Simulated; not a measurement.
# B5H9Ni4Sb4S4, r2SCAN: a self-consistent calculation at fixed positions

Program: an electronic-structure code (development build), plane waves with its own PAW datasets. The cell is a stack of two films. It was generated, and needn't be a real material.

## Input

Lengths are in Å, energies in eV and positions fractional. Keys for the starting density, mixing and convergence are left out.

```yaml
crystal:
  lattice:
    - [5.803916, -0.115109, -0.029387]
    - [-0.158204, 7.876091, -0.090765]
    - [-0.043698, -0.098202, 8.483085]
  atoms:
    - { symbol: B, position: [0.245486, 0.407757, 0.326622] }
    - { symbol: H, position: [0.135572, 0.734254, 0.327826] }
    - { symbol: H, position: [0.64145, 0.907122, 0.197713] }
    - { symbol: H, position: [0.133808, 0.076819, 0.328381] }
    - { symbol: H, position: [0.13055, 0.405296, 0.082264] }
    - { symbol: H, position: [0.473308, 0.402999, 0.327351] }
    - { symbol: B, position: [0.041547, 0.589809, 0.330623] }
    - { symbol: B, position: [0.545665, 0.907821, 0.081537] }
    - { symbol: B, position: [0.041971, 0.234871, 0.325126] }
    - { symbol: B, position: [0.044869, 0.407126, 0.19086] }
    - { symbol: H, position: [0.371769, 0.041286, 0.053307] }
    - { symbol: H, position: [0.374311, 0.771562, 0.049917] }
    - { symbol: H, position: [0.875064, 0.273986, 0.22879] }
    - { symbol: H, position: [0.877137, 0.539474, 0.225082] }
    - { symbol: Ni, position: [0.500259, 0.137525, 0.465299] }
    - { symbol: Ni, position: [0.552537, 0.663533, 0.493855] }
    - { symbol: Ni, position: [0.052084, 0.411051, 0.715617] }
    - { symbol: Ni, position: [0.996627, 0.932216, 0.744125] }
    - { symbol: Sb, position: [0.65791, 0.290964, 0.744619] }
    - { symbol: Sb, position: [0.397234, 0.911153, 0.878694] }
    - { symbol: Sb, position: [0.902511, 0.659813, 0.882517] }
    - { symbol: Sb, position: [0.149289, 0.792796, 0.462294] }
    - { symbol: S, position: [0.920588, 0.548206, 0.461034] }
    - { symbol: S, position: [0.138797, 0.159448, 0.583781] }
    - { symbol: S, position: [0.638752, 0.911815, 0.615237] }
    - { symbol: S, position: [0.420784, 0.519254, 0.745891] }
kpoints:
  mp_grid: { grid: [3, 3, 2], shift: [0.5, 0.0, 0.5] }
magnetization:
  spin_polarized: false
scf:
  occupations: { method: cold, width: 0.2829 }
  lower_state_search: "off"
hamiltonian:
  pseudopotentials: { kind: paw }
  xc: r2scan
basis:
  ecutwfc: 500
```

## Result

- Free energy: -53903.6969 eV per cell, -2073.2191 eV per atom (its zero depends on the PAW datasets)
- Energy extrapolated to zero smearing: -53903.7082 eV per cell
- Valence electrons: 180
- k-points at the start of the run: 9
- Spin: not polarised

Electrons near each atom are the smooth valence density's integral over a sphere (radii in Å: B 1.15, H 0.66, Ni 1.38, Sb 1.40, S 1.32). The spheres may overlap, only waves up to 11 Å⁻¹ are summed, and the values aren't ionic charges.

| Atom | Electrons |
|---|---|
| B 1 | 3.15 |
| H 2 | 1.22 |
| H 3 | 0.81 |
| H 4 | 0.67 |
| H 5 | 0.90 |
| H 6 | 0.68 |
| B 7 | 4.72 |
| B 8 | 3.25 |
| B 9 | 3.04 |
| B 10 | 3.65 |
| H 11 | 0.69 |
| H 12 | 0.69 |
| H 13 | 0.74 |
| H 14 | 0.72 |
| Ni 15 | 17.29 |
| Ni 16 | 17.56 |
| Ni 17 | 17.77 |
| Ni 18 | 17.65 |
| Sb 19 | 13.17 |
| Sb 20 | 13.42 |
| Sb 21 | 13.04 |
| Sb 22 | 13.96 |
| S 23 | 6.43 |
| S 24 | 5.33 |
| S 25 | 5.40 |
| S 26 | 5.43 |

Long-wave Fourier components of the smooth valence density, as its integral over the cell times exp(-iG·r), in electrons:

| h k l | d, Å | Re | Im |
|---|---|---|---|
| 0 0 1 | 8.481 | -44.9 | 52.3 |
| 0 1 0 | 7.870 | 0.49 | 16.0 |
| 0 1 -1 | 5.837 | 2.50 | 0.19 |
| 1 0 0 | 5.800 | 6.09 | -4.64 |
| 0 1 1 | 5.703 | 2.43 | 6.25 |
| 1 0 -1 | 4.812 | 21.3 | -11.5 |
| 1 0 1 | 4.763 | 4.62 | 20.4 |
| 1 -1 0 | 4.761 | -20.0 | -15.4 |
| 1 1 0 | 4.582 | -14.4 | -1.99 |
| 0 0 2 | 4.240 | -3.24 | 22.0 |
| 1 -1 1 | 4.161 | 1.11 | 1.36 |
| 1 -1 -1 | 4.143 | -10.1 | -1.17 |
| 1 1 -1 | 4.069 | -6.32 | -9.95 |
| 1 1 1 | 3.994 | -7.55 | 3.11 |

This state isn't known to be the ground state.
